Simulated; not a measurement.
# Sb2Na2Ti2O, r2SCAN: a self-consistent calculation at fixed positions

Program: an electronic-structure code (development build), plane waves with its own PAW datasets. The cell is strained, with displaced atoms. It was generated, and needn't be a real material.

## Input

Lengths are in Å, energies in eV and positions fractional. Keys for the starting density, mixing and convergence are left out.

```yaml
crystal:
  lattice:
    - [0.091434, 4.156983, 0.073584]
    - [4.15968, 0.091434, -0.006255]
    - [2.138028, 1.977505, -8.254543]
  atoms:
    - { symbol: Sb, position: [0.119494, 0.137766, 0.738707] }
    - { symbol: Sb, position: [0.928446, 0.854239, 0.248059] }
    - { symbol: Na, position: [0.322528, 0.34784, 0.382938] }
    - { symbol: Na, position: [0.687233, 0.673721, 0.622893] }
    - { symbol: Ti, position: [0.495552, 0.977561, 0.003402] }
    - { symbol: Ti, position: [0.968001, 0.500175, 0.028325] }
    - { symbol: O, position: [0.516415, 0.447671, 0.998371] }
kpoints:
  mp_grid: { grid: [5, 5, 2], shift: [0.0, 0.5, 0.0] }
magnetization:
  spin_polarized: false
scf:
  occupations: { method: fermi_dirac }
  lower_state_search: "off"
hamiltonian:
  pseudopotentials: { kind: paw }
  xc: r2scan
basis:
  ecutwfc: 500
```

## Result

- Free energy: -21558.0322 eV per cell, -3079.7189 eV per atom (its zero depends on the PAW datasets)
- Energy extrapolated to zero smearing: -21557.9783 eV per cell
- Valence electrons: 78
- k-points at the start of the run: 26
- Spin: not polarised

Electrons near each atom are the smooth valence density's integral over a sphere (radii in Å: Sb 1.40, Na 1.40, Ti 1.40, O 0.95). The spheres may overlap, only waves up to 11 Å⁻¹ are summed, and the values aren't ionic charges.

| Atom | Electrons |
|---|---|
| Sb 1 | 13.21 |
| Sb 2 | 13.36 |
| Na 3 | 8.34 |
| Na 4 | 8.32 |
| Ti 5 | 11.02 |
| Ti 6 | 11.00 |
| O 7 | 5.75 |

Long-wave Fourier components of the smooth valence density, as its integral over the cell times exp(-iG·r), in electrons:

| h k l | d, Å | Re | Im |
|---|---|---|---|
| 0 0 1 | 8.284 | 14.5 | -1.91 |
| 0 0 2 | 4.142 | 1.07 | -5.31 |
| 1 0 0 | 4.062 | 6.75 | -0.48 |
| 0 1 1 | 4.036 | 8.97 | 2.33 |
| 0 1 0 | 4.028 | 1.29 | 0.54 |
| 1 0 1 | 3.994 | 1.95 | -0.46 |
| 1 0 -1 | 3.377 | -3.76 | 5.19 |
| 0 1 2 | 3.328 | -5.61 | -0.71 |
| 0 1 -1 | 3.314 | -6.52 | -1.95 |
| 1 0 2 | 3.264 | -8.92 | -0.42 |
| 1 1 1 | 3.005 | 20.5 | -3.16 |
| 1 -1 0 | 2.875 | 19.4 | -4.91 |
| 1 1 0 | 2.845 | -15.5 | -1.00 |
| 1 1 2 | 2.804 | -22.8 | 2.86 |

This state isn't known to be the ground state.
